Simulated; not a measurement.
# YPt, LDA with spin-orbit coupling: a self-consistent calculation at fixed positions

Program: an electronic-structure code (development build), plane waves with its own PAW datasets. The cell is a crystal's, with a point defect. It was generated, and needn't be a real material.

## Input

Lengths are in Å, energies in eV and positions fractional. Keys for the starting density, mixing and convergence are left out.

```yaml
crystal:
  lattice:
    - [3.574575, -0.042586, -0.005954]
    - [-0.042586, 3.628561, 0.071361]
    - [-0.005954, 0.071361, 3.651622]
  atoms:
    - { symbol: "Y", position: [0.985494, 0.961113, 0.979189] }
    - { symbol: Pt, position: [0.499267, 0.530083, 0.503305] }
kpoints:
  mp_grid: { grid: [5, 5, 5], shift: [0.0, 0.5, 0.0] }
magnetization:
  noncollinear: true
  spin_orbit: true
scf:
  occupations: { method: fermi_dirac }
hamiltonian:
  pseudopotentials: { kind: paw_fr }
  xc: lda
basis:
  ecutwfc: 420
```

## Result

- Free energy: -16026.3754 eV per cell, -8013.1877 eV per atom (its zero depends on the PAW datasets)
- Energy extrapolated to zero smearing: -16026.3510 eV per cell
- Valence electrons: 29
- k-points at the start of the run: 63
- Spin: spinor wavefunctions, with every site's spin moment under 0.01 μB

Electrons near each atom are the smooth valence density's integral over a sphere (radii in Å: Y 1.40, Pt 1.40). The spheres may overlap, only waves up to 11 Å⁻¹ are summed, and the values aren't ionic charges.

| Atom | Electrons |
|---|---|
| Y 1 | 8.83 |
| Pt 2 | 16.87 |

Long-wave Fourier components of the smooth valence density, as its integral over the cell times exp(-iG·r), in electrons:

| h k l | d, Å | Re | Im |
|---|---|---|---|
| 0 0 1 | 3.650 | -6.43 | 1.11 |
| 0 1 0 | 3.626 | -6.29 | 3.98 |
| 1 0 0 | 3.574 | -6.35 | 0.53 |
| 0 1 1 | 2.624 | 13.3 | -0.35 |
| 1 -1 0 | 2.576 | 13.3 | 1.12 |
| 1 0 -1 | 2.557 | 13.4 | 0.06 |
| 1 0 1 | 2.550 | 13.2 | 0.78 |
| 0 1 -1 | 2.523 | 13.0 | -1.03 |
| 1 1 0 | 2.516 | 12.7 | -0.28 |
| 1 -1 -1 | 2.135 | -3.71 | -2.40 |
| 1 1 1 | 2.096 | -3.83 | 2.80 |
| 1 -1 1 | 2.076 | -3.49 | -1.22 |
| 1 1 -1 | 2.047 | -3.49 | 1.67 |
| 0 0 2 | 1.825 | 7.51 | 0.36 |

This state isn't known to be the ground state.
